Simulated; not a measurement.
# MnCl3K, revPBE: a self-consistent calculation at fixed positions

Program: an electronic-structure code (development build), plane waves with its own PAW datasets. The cell is a known structure type with other elements put in, at an estimated volume. It was generated, and needn't be a real material.

## Input

Lengths are in Å, energies in eV and positions fractional. Keys for the starting density, mixing and convergence are left out.

```yaml
crystal:
  lattice:
    - [4.867639, 0.0, 0.0]
    - [0.0, 4.867639, 0.0]
    - [0.0, 0.0, 4.867639]
  atoms:
    - { symbol: Mn, position: [0.5, 0.5, 0.5] }
    - { symbol: Cl, position: [0.0, 0.5, 0.5] }
    - { symbol: Cl, position: [0.5, 0.0, 0.5] }
    - { symbol: Cl, position: [0.5, 0.5, 0.0] }
    - { symbol: K, position: [0.0, 0.0, 0.0] }
kpoints:
  mp_grid: { grid: [4, 4, 4], shift: [0.0, 0.0, 0.0] }
magnetization:
  spin_polarized: false
scf:
  occupations: { method: tetrahedron }
  lower_state_search: "off"
hamiltonian:
  pseudopotentials: { kind: paw }
  xc: revpbe
basis:
  ecutwfc: 420
```

## Result

- Free energy: -8693.9931 eV per cell, -1738.7986 eV per atom (its zero depends on the PAW datasets)
- Valence electrons: 45
- k-points at the start of the run: 10
- Spin: not polarised

Electrons near each atom are the smooth valence density's integral over a sphere (radii in Å: Mn 1.40, Cl 1.28, K 1.40). The spheres may overlap, only waves up to 11 Å⁻¹ are summed, and the values aren't ionic charges.

| Atom | Electrons |
|---|---|
| Mn 1 | 14.26 |
| Cl 2 | 6.27 |
| Cl 3 | 6.27 |
| Cl 4 | 6.27 |
| K 5 | 7.81 |

Long-wave Fourier components of the smooth valence density, as its integral over the cell times exp(-iG·r), in electrons:

| h k l | d, Å | Re | Im |
|---|---|---|---|
| 0 0 1 | 4.868 | -11.3 | 0.00 |
| 0 1 0 | 4.868 | -11.3 | 0.00 |
| 1 0 0 | 4.868 | -11.3 | 0.00 |
| 0 1 1 | 3.442 | 12.5 | 0.00 |
| 0 1 -1 | 3.442 | 12.5 | 0.00 |
| 1 0 1 | 3.442 | 12.5 | 0.00 |
| 1 0 -1 | 3.442 | 12.5 | 0.00 |
| 1 1 0 | 3.442 | 12.5 | 0.00 |
| 1 -1 0 | 3.442 | 12.5 | 0.00 |
| 1 1 1 | 2.810 | 4.35 | 0.00 |
| 1 1 -1 | 2.810 | 4.35 | 0.00 |
| 1 -1 1 | 2.810 | 4.35 | 0.00 |
| 1 -1 -1 | 2.810 | 4.35 | 0.00 |
| 0 0 2 | 2.434 | 20.2 | 0.00 |

This state isn't known to be the ground state.
